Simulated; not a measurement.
# F8Na2Au2, PBE: a self-consistent calculation at fixed positions

Program: an electronic-structure code (development build), plane waves with its own PAW datasets. The cell is strained, with displaced atoms. It was generated, and needn't be a real material.

## Input

Lengths are in Å, energies in eV and positions fractional. Keys for the starting density, mixing and convergence are left out.

```yaml
crystal:
  lattice:
    - [-0.054937, 5.719508, -0.058569]
    - [5.6386, -0.054937, 0.058066]
    - [2.737832, 2.886753, -5.222381]
  atoms:
    - { symbol: F, position: [0.822264, 0.301291, 0.738549] }
    - { symbol: F, position: [0.289135, 0.464261, 0.754276] }
    - { symbol: F, position: [0.466385, 0.996086, 0.729342] }
    - { symbol: F, position: [0.929223, 0.765904, 0.74706] }
    - { symbol: F, position: [0.658436, 0.548547, 0.28134] }
    - { symbol: F, position: [0.231876, 0.691246, 0.253476] }
    - { symbol: F, position: [0.033935, 0.193336, 0.275314] }
    - { symbol: F, position: [0.528434, 0.061289, 0.26278] }
    - { symbol: Na, position: [0.259793, 0.236517, 0.519376] }
    - { symbol: Na, position: [0.745078, 0.732299, 0.506693] }
    - { symbol: Au, position: [0.513515, 0.003267, 0.022136] }
    - { symbol: Au, position: [0.031144, 0.516029, 0.963042] }
kpoints:
  mp_grid: { grid: [4, 4, 4], shift: [0.0, 0.5, 0.5] }
magnetization:
  spin_polarized: false
scf:
  occupations: { method: fermi_dirac }
  lower_state_search: "off"
hamiltonian:
  pseudopotentials: { kind: paw }
  xc: pbe
basis:
  ecutwfc: 420
```

## Result

- Free energy: -35733.3665 eV per cell, -2977.7805 eV per atom (its zero depends on the PAW datasets)
- Energy extrapolated to zero smearing: -35733.3665 eV per cell
- Valence electrons: 112
- k-points at the start of the run: 32
- Spin: not polarised

Electrons near each atom are the smooth valence density's integral over a sphere (radii in Å: F 0.96, Na 1.40, Au 1.40). The spheres may overlap, only waves up to 11 Å⁻¹ are summed, and the values aren't ionic charges.

| Atom | Electrons |
|---|---|
| F 1 | 6.70 |
| F 2 | 7.00 |
| F 3 | 6.66 |
| F 4 | 6.73 |
| F 5 | 6.64 |
| F 6 | 6.72 |
| F 7 | 6.62 |
| F 8 | 6.81 |
| Na 9 | 8.34 |
| Na 10 | 8.27 |
| Au 11 | 18.47 |
| Au 12 | 18.75 |

Long-wave Fourier components of the smooth valence density, as the integral over the cell of the density times exp(-iG·r), in electrons:

| h k l | d, Å | Re | Im |
|---|---|---|---|
| 0 0 1 | 5.221 | 10.9 | 2.72 |
| 1 0 1 | 5.059 | 0.06 | 6.19 |
| 0 1 0 | 5.003 | -1.60 | -0.33 |
| 1 0 0 | 4.973 | -3.03 | -1.82 |
| 0 1 1 | 4.919 | 0.83 | -4.43 |
| 1 -1 0 | 4.053 | -23.5 | 1.94 |
| 1 1 1 | 3.977 | -24.4 | 0.36 |
| 1 -1 1 | 3.248 | -35.6 | 1.70 |
| 1 1 0 | 3.164 | -37.6 | 3.80 |
| 1 1 2 | 3.163 | -33.5 | 3.93 |
| 1 -1 -1 | 3.157 | -38.1 | 5.76 |
| 1 0 2 | 3.000 | -0.32 | 8.44 |
| 0 1 -1 | 2.989 | -0.54 | 6.70 |
| 1 0 -1 | 2.946 | 1.50 | -9.48 |

This state isn't known to be the ground state.
